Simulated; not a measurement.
# Rh2O3, PBEsol: a self-consistent calculation at fixed positions

Program: an electronic-structure code (development build), plane waves with its own PAW datasets. The cell is a known structure type with other elements put in, at an estimated volume. It was generated, and needn't be a real material.

## Input

Lengths are in Å, energies in eV and positions fractional. Keys for the starting density, mixing and convergence are left out.

```yaml
crystal:
  lattice:
    - [3.27391125, 0.0, 0.0]
    - [-1.63695563, 2.83529161, 0.0]
    - [0.0, 0.0, 5.1133775]
  atoms:
    - { symbol: Rh, position: [0.3333, 0.6667, 0.25], spin: 1, spin_axis: [-0.86517, 0.35335, -0.35583] }
    - { symbol: Rh, position: [0.6667, 0.3333, 0.75], spin: 1, spin_axis: [-0.69895, 0.36403, -0.61559] }
    - { symbol: O, position: [0.25, 0.25, 0.0] }
    - { symbol: O, position: [0.75, 0.0, 0.0] }
    - { symbol: O, position: [0.0, 0.75, 0.0] }
kpoints:
  mp_grid: { grid: [6, 6, 4], shift: [0.0, 0.0, 0.5] }
magnetization:
  noncollinear: true
  spin_orbit: false
scf:
  occupations: { method: gaussian, width: 0.0734 }
hamiltonian:
  pseudopotentials: { kind: paw }
  xc: pbesol
basis:
  ecutwfc: 420
```

## Result

- Free energy: -14337.4822 eV per cell, -2867.4964 eV per atom (its zero depends on the PAW datasets)
- Energy extrapolated to zero smearing: -14337.4764 eV per cell
- Valence electrons: 52
- k-points at the start of the run: 42
- Spin: spinor wavefunctions, with every site's spin moment under 0.01 μB

Electrons near each atom are the smooth valence density's integral over a sphere (radii in Å: Rh 1.40, O 0.95). The spheres may overlap, only waves up to 11 Å⁻¹ are summed, and the values aren't ionic charges.

| Atom | Electrons |
|---|---|
| Rh 1 | 17.58 |
| Rh 2 | 17.58 |
| O 3 | 6.37 |
| O 4 | 6.37 |
| O 5 | 6.37 |

Long-wave Fourier components of the smooth valence density, as its integral over the cell times exp(-iG·r), in electrons:

| h k l | d, Å | Re | Im |
|---|---|---|---|
| 0 0 1 | 5.113 | 15.7 | 0.00 |
| 0 1 0 | 2.835 | -6.13 | 0.00 |
| 1 0 0 | 2.835 | -6.13 | 0.00 |
| 1 -1 0 | 2.835 | -6.14 | 0.00 |
| 0 0 2 | 2.557 | -7.23 | 0.00 |
| 0 1 1 | 2.480 | 18.9 | 0.00 |
| 0 1 -1 | 2.480 | -11.9 | 0.00 |
| 1 0 1 | 2.480 | -11.9 | 0.00 |
| 1 0 -1 | 2.480 | 18.9 | 0.00 |
| 1 -1 1 | 2.480 | 18.9 | 0.00 |
| 1 -1 -1 | 2.480 | -11.8 | 0.00 |
| 0 1 2 | 1.899 | 9.06 | 0.00 |
| 0 1 -2 | 1.899 | 8.74 | 0.00 |
| 1 0 2 | 1.899 | 8.74 | 0.00 |

This state isn't known to be the ground state.
